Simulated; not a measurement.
# Rb4Ga4H8, PBE: a self-consistent calculation at fixed positions

Program: an electronic-structure code (development build), plane waves with its own PAW datasets. The cell is strained, with displaced atoms. It was generated, and needn't be a real material.

## Input

Lengths are in Å, energies in eV and positions fractional. Keys for the starting density, mixing and convergence are left out.

```yaml
crystal:
  lattice:
    - [7.304731, 0.037082, -0.094068]
    - [0.022307, 4.48051, 0.002164]
    - [-0.120483, 0.004606, 9.395982]
  atoms:
    - { symbol: Rb, position: [0.390458, 0.250638, 0.171659] }
    - { symbol: Rb, position: [0.117669, 0.747154, 0.680014] }
    - { symbol: Rb, position: [0.883431, 0.234307, 0.329769] }
    - { symbol: Rb, position: [0.611291, 0.762053, 0.828767] }
    - { symbol: Ga, position: [0.442119, 0.265615, 0.531514] }
    - { symbol: Ga, position: [0.063275, 0.732301, 0.03363] }
    - { symbol: Ga, position: [0.936617, 0.248427, 0.967425] }
    - { symbol: Ga, position: [0.566134, 0.759248, 0.462476] }
    - { symbol: H, position: [0.21828, 0.253448, 0.490934] }
    - { symbol: H, position: [0.277678, 0.749136, 0.972697] }
    - { symbol: H, position: [0.722647, 0.249477, 0.0229] }
    - { symbol: H, position: [0.77021, 0.741136, 0.515836] }
    - { symbol: H, position: [0.095109, 0.759605, 0.205594] }
    - { symbol: H, position: [0.400369, 0.268907, 0.710938] }
    - { symbol: H, position: [0.604661, 0.750082, 0.291213] }
    - { symbol: H, position: [0.896454, 0.272109, 0.799218] }
kpoints:
  mp_grid: { grid: [3, 4, 2], shift: [0.0, 0.0, 0.5] }
magnetization:
  spin_polarized: false
scf:
  occupations: { method: fermi_dirac }
  lower_state_search: "off"
hamiltonian:
  pseudopotentials: { kind: paw }
  xc: pbe
basis:
  ecutwfc: 420
```

## Result

- Free energy: -28331.5878 eV per cell, -1770.7242 eV per atom (its zero depends on the PAW datasets)
- Energy extrapolated to zero smearing: -28331.5877 eV per cell
- Valence electrons: 96
- k-points at the start of the run: 12
- Spin: not polarised

Electrons near each atom are the smooth valence density's integral over a sphere (radii in Å: Rb 1.40, Ga 1.40, H 0.66). The spheres may overlap, only waves up to 11 Å⁻¹ are summed, and the values aren't ionic charges.

| Atom | Electrons |
|---|---|
| Rb 1 | 7.47 |
| Rb 2 | 7.46 |
| Rb 3 | 7.46 |
| Rb 4 | 7.47 |
| Ga 5 | 12.27 |
| Ga 6 | 12.35 |
| Ga 7 | 12.38 |
| Ga 8 | 12.42 |
| H 9 | 0.67 |
| H 10 | 0.66 |
| H 11 | 0.67 |
| H 12 | 0.70 |
| H 13 | 0.67 |
| H 14 | 0.65 |
| H 15 | 0.67 |
| H 16 | 0.68 |

Long-wave Fourier components of the smooth valence density, as its integral over the cell times exp(-iG·r), in electrons:

| h k l | d, Å | Re | Im |
|---|---|---|---|
| 0 0 1 | 9.394 | 0.46 | -0.25 |
| 1 0 0 | 7.303 | -0.49 | 0.68 |
| 1 0 -1 | 5.839 | 31.9 | -1.04 |
| 1 0 1 | 5.695 | 33.2 | -0.29 |
| 0 0 2 | 4.697 | 26.5 | 1.15 |
| 0 1 0 | 4.480 | -0.85 | -0.02 |
| 0 1 1 | 4.046 | -8.75 | -0.29 |
| 0 1 -1 | 4.042 | 7.59 | 0.77 |
| 1 0 -2 | 3.997 | 18.9 | 1.07 |
| 1 0 2 | 3.905 | -18.6 | 0.35 |
| 1 1 0 | 3.836 | -0.03 | 1.85 |
| 1 -1 0 | 3.802 | -0.97 | 1.58 |
| 2 0 0 | 3.651 | 29.0 | -0.87 |
| 1 1 -1 | 3.567 | 10.8 | -0.40 |

This state isn't known to be the ground state.
